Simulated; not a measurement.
# RuRh2In3Eu3, PBE: a self-consistent calculation at fixed positions

Program: an electronic-structure code (development build), plane waves with its own PAW datasets. The cell is a crystal's, with a point defect. It was generated, and needn't be a real material.

## Input

Lengths are in Å, energies in eV and positions fractional. Keys for the starting density, mixing and convergence are left out.

```yaml
crystal:
  lattice:
    - [7.778202, 0.137036, 0.005846]
    - [-3.770424, 6.406965, -0.185816]
    - [0.003069, -0.11086, 4.001754]
  atoms:
    - { symbol: Ru, position: [0.317753, 0.647264, 0.975745] }
    - { symbol: Rh, position: [0.663401, 0.328867, 0.976917] }
    - { symbol: Rh, position: [0.996438, 0.969747, 0.493435] }
    - { symbol: In, position: [0.244081, 0.984529, 0.009746] }
    - { symbol: In, position: [0.74427, 0.73489, 0.009789] }
    - { symbol: In, position: [0.99653, 0.233433, 0.993766] }
    - { symbol: Eu, position: [0.581367, 0.008046, 0.491692] }
    - { symbol: Eu, position: [0.418238, 0.420562, 0.509986] }
    - { symbol: Eu, position: [0.998053, 0.607546, 0.496798] }
kpoints:
  mp_grid: { grid: [3, 3, 5], shift: [0.5, 0.0, 0.5] }
magnetization:
  spin_polarized: false
scf:
  occupations: { method: fermi_dirac }
  lower_state_search: "off"
hamiltonian:
  pseudopotentials: { kind: paw }
  xc: pbe
basis:
  ecutwfc: 420
```

## Result

- Free energy: -61762.1730 eV per cell, -6862.4637 eV per atom (its zero depends on the PAW datasets)
- Energy extrapolated to zero smearing: -61760.9401 eV per cell
- Valence electrons: 140
- k-points at the start of the run: 23
- Spin: not polarised

Electrons near each atom are the smooth valence density's integral over a sphere (radii in Å: Ru 1.40, Rh 1.40, In 1.40, Eu 1.40). The spheres may overlap, only waves up to 11 Å⁻¹ are summed, and the values aren't ionic charges.

| Atom | Electrons |
|---|---|
| Ru 1 | 15.03 |
| Rh 2 | 16.22 |
| Rh 3 | 16.36 |
| In 4 | 11.62 |
| In 5 | 11.63 |
| In 6 | 11.52 |
| Eu 7 | 14.78 |
| Eu 8 | 14.80 |
| Eu 9 | 14.85 |

Long-wave Fourier components of the smooth valence density, as its integral over the cell times exp(-iG·r), in electrons:

| h k l | d, Å | Re | Im |
|---|---|---|---|
| 1 0 0 | 6.771 | 1.94 | 0.81 |
| 1 -1 0 | 6.559 | 2.27 | -6.52 |
| 0 1 0 | 6.465 | 0.86 | 3.38 |
| 0 0 1 | 3.997 | 3.95 | 2.30 |
| 2 -1 0 | 3.887 | 16.4 | -5.41 |
| 1 1 0 | 3.828 | 17.1 | 9.82 |
| 1 -2 0 | 3.713 | 5.88 | -1.55 |
| 0 1 -1 | 3.488 | -9.96 | -0.60 |
| 1 0 -1 | 3.483 | -6.81 | 2.23 |
| 1 -1 1 | 3.461 | -7.96 | 1.38 |
| 1 0 1 | 3.403 | -5.45 | -1.91 |
| 2 0 0 | 3.386 | 12.6 | -2.43 |
| 1 -1 -1 | 3.367 | -6.22 | 3.84 |
| 0 1 1 | 3.318 | -6.48 | -7.89 |

This state isn't known to be the ground state.
